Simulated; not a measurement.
# HoSbPt, PBE: a self-consistent calculation at fixed positions

Program: an electronic-structure code (development build), plane waves with its own PAW datasets. The cell is a known structure type with other elements put in, then strained and with its atoms displaced. It was generated, and needn't be a real material.

## Input

Lengths are in Å, energies in eV and positions fractional. Keys for the starting density, mixing and convergence are left out.

```yaml
crystal:
  lattice:
    - [-0.065539, 3.087237, 3.090798]
    - [3.147671, -0.11654, 3.141799]
    - [3.075822, 3.06639, -0.044692]
  atoms:
    - { symbol: Ho, position: [0.483983, 0.496878, 0.514968] }
    - { symbol: Sb, position: [0.001201, 0.009425, 0.965209] }
    - { symbol: Pt, position: [0.26063, 0.268735, 0.246849] }
kpoints:
  mp_grid: { grid: [5, 5, 5], shift: [0.0, 0.0, 0.0] }
magnetization:
  spin_polarized: false
scf:
  occupations: { method: fermi_dirac }
  lower_state_search: "off"
hamiltonian:
  pseudopotentials: { kind: paw }
  xc: pbe
basis:
  ecutwfc: 420
```

## Result

- Free energy: -30326.5592 eV per cell, -10108.8531 eV per atom (its zero depends on the PAW datasets)
- Energy extrapolated to zero smearing: -30326.2194 eV per cell
- Valence electrons: 54
- k-points at the start of the run: 63
- Spin: not polarised

Electrons near each atom are the smooth valence density's integral over a sphere (radii in Å: Ho 1.40, Sb 1.40, Pt 1.40). The spheres may overlap, only waves up to 11 Å⁻¹ are summed, and the values aren't ionic charges.

| Atom | Electrons |
|---|---|
| Ho 1 | 19.32 |
| Sb 2 | 13.38 |
| Pt 3 | 17.39 |

Long-wave Fourier components of the smooth valence density, as its integral over the cell times exp(-iG·r), in electrons:

| h k l | d, Å | Re | Im |
|---|---|---|---|
| 0 1 0 | 3.717 | -6.62 | -13.7 |
| 1 0 0 | 3.637 | -5.83 | -14.3 |
| 0 0 1 | 3.606 | -4.96 | -8.99 |
| 1 1 1 | 3.537 | -3.05 | 13.4 |
| 0 1 1 | 3.142 | 11.8 | 1.54 |
| 1 1 0 | 3.138 | 12.0 | 3.15 |
| 1 0 1 | 3.132 | 11.7 | 2.56 |
| 1 -1 0 | 2.268 | 25.3 | 1.62 |
| 0 1 -1 | 2.251 | 24.7 | -1.68 |
| 1 2 1 | 2.221 | 24.3 | -1.02 |
| 1 0 -1 | 2.219 | 24.2 | -0.09 |
| 2 1 1 | 2.183 | 23.8 | 0.54 |
| 1 1 2 | 2.171 | 23.4 | 0.56 |
| 1 -1 1 | 1.929 | -3.19 | -4.27 |

This state isn't known to be the ground state.
